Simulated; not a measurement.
# TiS2, HSE06: a self-consistent calculation at fixed positions

Program: an electronic-structure code (development build), plane waves with its own PAW datasets. The cell is a known structure type with other elements put in, at an estimated volume. It was generated, and needn't be a real material.

## Input

Lengths are in Å, energies in eV and positions fractional. Keys for the starting density, mixing and convergence are left out.

```yaml
crystal:
  lattice:
    - [3.360812, 0.0, 0.0]
    - [-1.680406, 2.910551, 0.0]
    - [0.0, 0.0, 5.835234]
  atoms:
    - { symbol: Ti, position: [0.0, 0.0, 0.0], spin: 1.0 }
    - { symbol: S, position: [0.33333, 0.66667, 0.2491] }
    - { symbol: S, position: [0.66667, 0.33333, 0.7509] }
kpoints:
  mp_grid: { grid: [4, 4, 2], shift: [0, 0, 0] }
magnetization:
  spin_polarized: true
scf:
  occupations: { method: fermi_dirac }
hamiltonian:
  pseudopotentials: { kind: paw }
  xc: hse06
basis:
  ecutwfc: 420
```

## Result

The hybrid ran on the mesh above. Its free energy and density were then corrected to a 6×6×3 mesh, by adding the change that a PBE run showed between the two meshes.

- Free energy: -4308.3257 eV per cell, -1436.1086 eV per atom (its zero depends on the PAW datasets)
- Valence electrons: 24
- k-points at the start of the run: 8
- Spin: collinear, with every site's spin moment under 0.01 μB

Electrons near each atom are the smooth valence density's integral over a sphere (radii in Å: Ti 1.40, S 1.32). The spheres may overlap, only waves up to 11 Å⁻¹ are summed, and the values aren't ionic charges.

| Atom | Electrons |
|---|---|
| Ti 1 | 11.02 |
| S 2 | 5.40 |
| S 3 | 5.40 |

Long-wave Fourier components of the smooth valence density, as its integral over the cell times exp(-iG·r), in electrons:

| h k l | d, Å | Re | Im |
|---|---|---|---|
| 0 0 1 | 5.835 | 10.2 | 0.00 |
| 0 0 2 | 2.918 | 2.00 | 0.00 |
| 0 1 0 | 2.910 | 4.47 | 0.00 |
| 1 0 0 | 2.910 | 4.47 | 0.00 |
| 1 -1 0 | 2.910 | 4.47 | 0.00 |
| 0 1 1 | 2.604 | 9.69 | 0.00 |
| 0 1 -1 | 2.604 | 2.82 | 0.00 |
| 1 0 1 | 2.604 | 2.82 | 0.00 |
| 1 0 -1 | 2.604 | 9.69 | 0.00 |
| 1 -1 1 | 2.604 | 9.69 | 0.00 |
| 1 -1 -1 | 2.604 | 2.82 | 0.00 |
| 0 1 2 | 2.061 | 6.01 | 0.00 |
| 0 1 -2 | 2.061 | 5.69 | 0.00 |
| 1 0 2 | 2.061 | 5.69 | 0.00 |

This state isn't known to be the ground state. A hybrid can settle in a wrong state on a partly filled d or f shell, so these values are doubtful.
